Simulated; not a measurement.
# Ru6Tb3Si6, PBE: a self-consistent calculation at fixed positions

Program: an electronic-structure code (development build), plane waves with its own PAW datasets. The cell is a slab in vacuum. It was generated, and needn't be a real material.

## Input

Lengths are in Å, energies in eV and positions fractional. Keys for the starting density, mixing and convergence are left out.

```yaml
crystal:
  lattice:
    - [4.211391, 0.0, 0.0]
    - [2.483034, 5.382929, 0.0]
    - [0.0, 0.0, 20.345988]
  atoms:
    - { symbol: Ru, position: [0.191701, 0.583048, 0.044039] }
    - { symbol: Ru, position: [0.960671, 0.901669, 0.228904] }
    - { symbol: Ru, position: [0.748816, 0.222042, 0.411264] }
    - { symbol: Ru, position: [0.575554, 0.748366, 0.137004] }
    - { symbol: Ru, position: [0.353305, 0.069897, 0.317059] }
    - { symbol: Ru, position: [0.122105, 0.394184, 0.501186] }
    - { symbol: Tb, position: [0.908249, 0.162375, 0.089989] }
    - { symbol: Tb, position: [0.6579, 0.490844, 0.275898] }
    - { symbol: Tb, position: [0.443609, 0.816891, 0.46016] }
    - { symbol: Si, position: [0.161426, 0.549525, 0.159688] }
    - { symbol: Si, position: [0.937111, 0.863628, 0.340163] }
    - { symbol: Si, position: [0.730189, 0.192044, 0.523455] }
    - { symbol: Si, position: [0.612013, 0.773188, 0.029406] }
    - { symbol: Si, position: [0.365472, 0.126712, 0.206526] }
    - { symbol: Si, position: [0.156301, 0.433205, 0.391853] }
kpoints:
  mp_grid: { grid: [5, 4, 1], shift: [0.0, 0.0, 0.0] }
magnetization:
  spin_polarized: false
scf:
  occupations: { method: fermi_dirac }
  lower_state_search: "off"
hamiltonian:
  pseudopotentials: { kind: paw }
  xc: pbe
basis:
  ecutwfc: 420
```

## Result

- Free energy: -68908.8050 eV per cell, -4593.9203 eV per atom (its zero depends on the PAW datasets)
- Energy extrapolated to zero smearing: -68907.4516 eV per cell
- Valence electrons: 177
- k-points at the start of the run: 11
- Spin: not polarised

Electrons near each atom are the smooth valence density's integral over a sphere (radii in Å: Ru 1.40, Tb 1.40, Si 1.40). The spheres may overlap, only waves up to 11 Å⁻¹ are summed, and the values aren't ionic charges.

| Atom | Electrons |
|---|---|
| Ru 1 | 15.26 |
| Ru 2 | 15.47 |
| Ru 3 | 15.46 |
| Ru 4 | 15.51 |
| Ru 5 | 15.46 |
| Ru 6 | 15.28 |
| Tb 7 | 16.81 |
| Tb 8 | 16.86 |
| Tb 9 | 16.81 |
| Si 10 | 3.97 |
| Si 11 | 3.98 |
| Si 12 | 3.55 |
| Si 13 | 3.79 |
| Si 14 | 3.92 |
| Si 15 | 3.97 |

Long-wave Fourier components of the smooth valence density, as its integral over the cell times exp(-iG·r), in electrons:

| h k l | d, Å | Re | Im |
|---|---|---|---|
| 0 0 1 | 20.346 | -15.4 | -101 |
| 0 0 2 | 10.173 | 15.5 | -4.79 |
| 0 0 3 | 6.782 | -14.9 | -29.8 |
| 0 1 0 | 5.383 | 2.09 | 0.74 |
| 0 1 1 | 5.204 | 0.38 | 7.93 |
| 0 1 -1 | 5.204 | -7.27 | 28.0 |
| 0 0 4 | 5.087 | 18.5 | -12.3 |
| 0 1 2 | 4.758 | 0.87 | -0.65 |
| 0 1 -2 | 4.758 | -29.1 | -11.3 |
| 0 1 3 | 4.216 | -7.10 | -13.6 |
| 0 1 -3 | 4.216 | 4.36 | -7.91 |
| 0 0 5 | 4.069 | -30.9 | -31.9 |
| 1 1 0 | 4.010 | 10.2 | -18.7 |
| 1 1 1 | 3.934 | -1.37 | -0.10 |

This state isn't known to be the ground state.
